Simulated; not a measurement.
# CH4, revPBE0: a self-consistent calculation at fixed positions

Program: an electronic-structure code (development build), plane waves with its own PAW datasets. The system is an isolated atom, molecule or cluster in a periodic box.

## Input

Lengths are in Å, energies in eV and positions fractional. Keys for the starting density, mixing and convergence are left out.

```yaml
crystal:
  lattice:
    - [13.540768, 0.0, 0.0]
    - [0.0, 13.652659, 0.0]
    - [0.0, 0.0, 13.694333]
  atoms:
    - { symbol: C, position: [0.501755872, 0.490087034, 0.495097367] }
    - { symbol: H, position: [0.538578362, 0.560654732, 0.49661499] }
    - { symbol: H, position: [0.442975694, 0.495564232, 0.438008277] }
    - { symbol: H, position: [0.557024306, 0.439345268, 0.472714646] }
    - { symbol: H, position: [0.479052564, 0.469097219, 0.561991723] }
kpoints:
  mp_grid: { grid: [1, 1, 1], shift: [0, 0, 0] }
magnetization:
  spin_polarized: false
scf:
  occupations: { method: fixed }
hamiltonian:
  pseudopotentials: { kind: paw }
  xc: revpbe0
basis:
  ecutwfc: 420
```

## Result

- Free energy: -316.9105 eV per cell, -63.3821 eV per atom (its zero depends on the PAW datasets)
- Valence electrons: 8
- k-points at the start of the run: 1
- Spin: not polarised

Electrons near each atom are the smooth valence density's integral over a sphere (radii in Å: C 1.06, H 0.66). The spheres may overlap, only waves up to 11 Å⁻¹ are summed, and the values aren't ionic charges.

| Atom | Electrons |
|---|---|
| C 1 | 4.71 |
| H 2 | 0.89 |
| H 3 | 0.84 |
| H 4 | 0.91 |
| H 5 | 0.99 |

Long-wave Fourier components of the smooth valence density, as its integral over the cell times exp(-iG·r), in electrons:

| h k l | d, Å | Re | Im |
|---|---|---|---|
| 0 0 1 | 13.694 | -7.66 | -0.31 |
| 0 1 0 | 13.653 | -7.65 | -0.46 |
| 1 0 0 | 13.541 | -7.66 | 0.14 |
| 0 1 1 | 9.669 | 7.32 | 0.72 |
| 0 1 -1 | 9.669 | 7.34 | 0.13 |
| 1 0 1 | 9.629 | 7.32 | 0.11 |
| 1 0 -1 | 9.629 | 7.35 | -0.44 |
| 1 1 0 | 9.614 | 7.34 | 0.32 |
| 1 -1 0 | 9.614 | 7.32 | -0.54 |
| 1 1 1 | 7.869 | -7.01 | -0.56 |
| 1 1 -1 | 7.869 | -7.05 | 0.01 |
| 1 -1 1 | 7.869 | -7.00 | 0.29 |
| 1 -1 -1 | 7.869 | -7.03 | 0.78 |
| 0 0 2 | 6.847 | 6.73 | 0.57 |

This state isn't known to be the ground state.
